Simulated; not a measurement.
# Nd4S8Cu4, a composed functional: a self-consistent calculation at fixed positions

Program: an electronic-structure code (development build), plane waves with its own PAW datasets. The cell matches entry 7222565 of the Crystallography Open Database, at 1.025 times its volume per atom.

## Input

Lengths are in Å, energies in eV and positions fractional. Keys for the starting density, mixing and convergence are left out.

```yaml
crystal:
  lattice:
    - [6.583519, 0.0, 0.0]
    - [0.0, 7.245491, 0.0]
    - [-1.023551, 0.0, 6.817786]
  atoms:
    - { symbol: Nd, position: [0.8074, 0.05211, 0.19748] }
    - { symbol: Nd, position: [0.1926, 0.55211, 0.30252] }
    - { symbol: Nd, position: [0.1926, 0.94789, 0.80252] }
    - { symbol: Nd, position: [0.8074, 0.44789, 0.69748] }
    - { symbol: S, position: [0.4115, 0.61591, 0.71912] }
    - { symbol: S, position: [0.5885, 0.11591, 0.78088] }
    - { symbol: S, position: [0.5885, 0.38409, 0.28088] }
    - { symbol: S, position: [0.4115, 0.88409, 0.21912] }
    - { symbol: Cu, position: [0.41284, 0.15604, 0.43767] }
    - { symbol: Cu, position: [0.58716, 0.65604, 0.06233] }
    - { symbol: Cu, position: [0.58716, 0.84396, 0.56233] }
    - { symbol: Cu, position: [0.41284, 0.34396, 0.93767] }
    - { symbol: S, position: [0.08125, 0.228, 0.50074] }
    - { symbol: S, position: [0.91875, 0.728, 0.99926] }
    - { symbol: S, position: [0.91875, 0.772, 0.49926] }
    - { symbol: S, position: [0.08125, 0.272, 0.00074] }
kpoints:
  mp_grid: { grid: [3, 3, 3], shift: [0.0, 0.5, 0.5] }
magnetization:
  spin_polarized: false
scf:
  occupations: { method: fermi_dirac }
hamiltonian:
  pseudopotentials: { kind: paw }
  xc: { exchange: r2scan, correlation: pbe }
basis:
  ecutwfc: 500
```

## Result

- Free energy: -63161.2666 eV per cell, -3947.5792 eV per atom (its zero depends on the PAW datasets)
- Energy extrapolated to zero smearing: -63160.5330 eV per cell
- Valence electrons: 180
- k-points at the start of the run: 14 (the crystal's symmetry wasn't imposed)
- Spin: not polarised

Electrons near each atom are the smooth valence density's integral over a sphere (radii in Å: Nd 1.40, S 1.32, Cu 1.40). The spheres may overlap, only waves up to 11 Å⁻¹ are summed, and the values aren't ionic charges.

| Atom | Electrons |
|---|---|
| Nd 1 | 11.41 |
| Nd 2 | 11.41 |
| Nd 3 | 11.41 |
| Nd 4 | 11.41 |
| S 5 | 5.46 |
| S 6 | 5.46 |
| S 7 | 5.46 |
| S 8 | 5.46 |
| Cu 9 | 18.54 |
| Cu 10 | 18.54 |
| Cu 11 | 18.54 |
| Cu 12 | 18.54 |
| S 13 | 5.47 |
| S 14 | 5.47 |
| S 15 | 5.47 |
| S 16 | 5.47 |

Long-wave Fourier components of the smooth valence density, as its integral over the cell times exp(-iG·r), in electrons:

| h k l | d, Å | Re | Im |
|---|---|---|---|
| 1 0 0 | 6.511 | -44.0 | 0.00 |
| 0 1 1 | 4.965 | -22.5 | 0.00 |
| 0 1 -1 | 4.965 | -22.5 | 0.00 |
| 1 1 0 | 4.843 | -19.8 | -0.01 |
| 1 -1 0 | 4.843 | 19.8 | -0.01 |
| 1 1 -1 | 4.172 | 12.0 | 0.02 |
| 1 -1 -1 | 4.172 | 12.0 | -0.02 |
| 1 1 1 | 3.757 | 42.9 | -0.01 |
| 1 -1 1 | 3.757 | 42.9 | 0.01 |
| 0 2 0 | 3.623 | -10.6 | -0.02 |
| 0 0 2 | 3.409 | 20.7 | 0.00 |
| 2 0 0 | 3.255 | 17.9 | 0.00 |
| 1 0 -2 | 3.223 | -60.1 | 0.00 |
| 0 2 1 | 3.199 | -25.8 | 0.02 |

This state isn't known to be the ground state.
